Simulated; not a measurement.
# Al4O12La4, r2SCAN +U: a self-consistent calculation at fixed positions

Program: an electronic-structure code (development build), plane waves with its own PAW datasets. The cell is a crystal's, with a point defect. It was generated, and needn't be a real material.

## Input

Lengths are in Å, energies in eV and positions fractional. Keys for the starting density, mixing and convergence are left out.

```yaml
crystal:
  lattice:
    - [3.75668011, 3.75668011, 0.0]
    - [-3.75668011, 3.75668011, 0.0]
    - [0.0, 0.0, 7.51336022]
  atoms:
    - { symbol: Al, position: [0.0, 0.0, 0.0] }
    - { symbol: Al, position: [0.0, 0.0, 0.5] }
    - { symbol: Al, position: [0.5, 0.5, 0.017616606] }
    - { symbol: Al, position: [0.5, 0.5, 0.482383394] }
    - { symbol: O, position: [0.25, 0.75, 0.0] }
    - { symbol: O, position: [0.25, 0.75, 0.5] }
    - { symbol: O, position: [0.75, 0.25, 0.0] }
    - { symbol: O, position: [0.75, 0.25, 0.5] }
    - { symbol: O, position: [0.25, 0.25, 0.0] }
    - { symbol: O, position: [0.25, 0.25, 0.5] }
    - { symbol: O, position: [0.75, 0.75, 0.0] }
    - { symbol: O, position: [0.75, 0.75, 0.5] }
    - { symbol: O, position: [0.0, 0.0, 0.25] }
    - { symbol: O, position: [0.0, 0.0, 0.75] }
    - { symbol: O, position: [0.5, 0.5, 0.25] }
    - { symbol: O, position: [0.5, 0.5, 0.75], spin: 1.0 }
    - { symbol: La, position: [0.5, 0.0, 0.25] }
    - { symbol: La, position: [0.5, 0.0, 0.75] }
    - { symbol: La, position: [0.0, 0.5, 0.25] }
    - { symbol: La, position: [0.0, 0.5, 0.75] }
kpoints:
  mp_grid: { grid: [4, 4, 3], shift: [0.5, 0.5, 0.0] }
magnetization:
  spin_polarized: true
scf:
  occupations: { method: fermi_dirac, width: 0.03 }
hamiltonian:
  pseudopotentials: { kind: paw }
  xc: r2scan
  hubbard:
    projectors: all-electron-ortho-atomic
    sites: [{ species: O, l: p, u_eff: 6.31 }]
basis:
  ecutwfc: 500
total_charge: 1
```

## Result

- Free energy: -34067.0805 eV per cell, -1703.3540 eV per atom (its zero depends on the PAW datasets)
- Energy extrapolated to zero smearing: -34067.0805 eV per cell
- Valence electrons: 127
- k-points at the start of the run: 24 (the crystal's symmetry wasn't imposed)
- Spin: collinear
- Total spin moment of the cell: about 1.0 μB

Electrons near each atom are the smooth valence density's integral over a sphere (radii in Å: Al 1.40, O 0.95, La 1.40). The spheres may overlap, only waves up to 11 Å⁻¹ are summed, and the values aren't ionic charges. The spin moments are the program's own, from other spheres that don't overlap.

| Atom | Electrons | Spin moment, μB |
|---|---|---|
| Al 1 | 4.16 | 0.00 |
| Al 2 | 4.16 | 0.00 |
| Al 3 | 4.28 | 0.00 |
| Al 4 | 4.28 | 0.00 |
| O 5 | 5.94 | 0.00 |
| O 6 | 5.94 | 0.00 |
| O 7 | 5.94 | 0.00 |
| O 8 | 5.94 | 0.00 |
| O 9 | 5.93 | 0.03 |
| O 10 | 5.93 | 0.03 |
| O 11 | 5.93 | 0.03 |
| O 12 | 5.93 | 0.03 |
| O 13 | 5.94 | 0.01 |
| O 14 | 5.94 | 0.00 |
| O 15 | 6.03 | 0.00 |
| O 16 | 5.62 | 0.77 |
| La 17 | 8.03 | 0.00 |
| La 18 | 8.03 | 0.00 |
| La 19 | 8.03 | 0.00 |
| La 20 | 8.03 | 0.00 |

Long-wave Fourier components of the smooth valence density, as its integral over the cell times exp(-iG·r), in electrons:

| h k l | d, Å | Re | Im |
|---|---|---|---|
| 0 0 1 | 7.513 | 0.00 | -0.68 |
| 1 0 0 | 5.313 | 0.29 | 0.00 |
| 0 1 0 | 5.313 | 0.29 | 0.00 |
| 1 0 1 | 4.338 | 0.00 | 0.56 |
| 1 0 -1 | 4.338 | 0.00 | -0.56 |
| 0 1 1 | 4.338 | 0.00 | 0.56 |
| 0 1 -1 | 4.338 | 0.00 | -0.56 |
| 0 0 2 | 3.757 | 2.88 | 0.00 |
| 1 1 0 | 3.757 | 2.41 | 0.00 |
| 1 -1 0 | 3.757 | 2.18 | 0.00 |
| 1 1 1 | 3.360 | 0.00 | -0.35 |
| 1 1 -1 | 3.360 | 0.00 | 0.35 |
| 1 -1 1 | 3.360 | 0.00 | -0.47 |
| 1 -1 -1 | 3.360 | 0.00 | 0.47 |

This state isn't known to be the ground state.
